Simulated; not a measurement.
# FeSmO3, HSE06: a self-consistent calculation at fixed positions

Program: an electronic-structure code (development build), plane waves with its own PAW datasets. The cell is a known structure type with other elements put in, at an estimated volume. It was generated, and needn't be a real material.

## Input

Lengths are in Å, energies in eV and positions fractional. Keys for the starting density, mixing and convergence are left out.

```yaml
crystal:
  lattice:
    - [3.726633, 0.0, 0.0]
    - [0.0, 3.726633, 0.0]
    - [0.0, 0.0, 3.726633]
  atoms:
    - { symbol: Fe, position: [0.5, 0.5, 0.5] }
    - { symbol: Sm, position: [0.0, 0.0, 0.0] }
    - { symbol: O, position: [0.5, 0.5, 0.0] }
    - { symbol: O, position: [0.0, 0.5, 0.5] }
    - { symbol: O, position: [0.5, 0.0, 0.5] }
kpoints:
  mp_grid: { grid: [3, 3, 3], shift: [0, 0, 0] }
magnetization:
  spin_polarized: false
scf:
  occupations: { method: gaussian, width: 0.0149 }
hamiltonian:
  pseudopotentials: { kind: paw }
  xc: hse06
basis:
  ecutwfc: 420
```

## Result

The hybrid ran on the mesh above. Its free energy and density were then corrected to a 5×5×5 mesh, by adding the change that a PBE run showed between the two meshes.

- Free energy: -14423.4832 eV per cell, -2884.6966 eV per atom (its zero depends on the PAW datasets)
- Valence electrons: 50
- Spin: not polarised

Electrons near each atom are the smooth valence density's integral over a sphere (radii in Å: Fe 1.40, Sm 1.40, O 0.95). The spheres may overlap, only waves up to 11 Å⁻¹ are summed, and the values aren't ionic charges.

| Atom | Electrons |
|---|---|
| Fe 1 | 17.51 |
| Sm 2 | 13.56 |
| O 3 | 5.81 |
| O 4 | 5.81 |
| O 5 | 5.81 |

Long-wave Fourier components of the smooth valence density, as its integral over the cell times exp(-iG·r), in electrons:

| h k l | d, Å | Re | Im |
|---|---|---|---|
| 0 0 1 | 3.727 | -7.21 | 0.00 |
| 0 1 0 | 3.727 | -7.22 | 0.00 |
| 1 0 0 | 3.727 | -7.22 | 0.00 |
| 0 1 1 | 2.635 | 13.8 | 0.00 |
| 0 1 -1 | 2.635 | 13.9 | 0.00 |
| 1 0 1 | 2.635 | 13.9 | 0.00 |
| 1 0 -1 | 2.635 | 13.8 | 0.00 |
| 1 1 0 | 2.635 | 13.7 | 0.00 |
| 1 -1 0 | 2.635 | 13.8 | 0.00 |
| 1 1 1 | 2.152 | 6.87 | 0.00 |
| 1 1 -1 | 2.152 | 6.87 | 0.00 |
| 1 -1 1 | 2.152 | 6.87 | 0.00 |
| 1 -1 -1 | 2.152 | 6.89 | 0.00 |
| 0 0 2 | 1.863 | 20.3 | 0.00 |

This state isn't known to be the ground state.
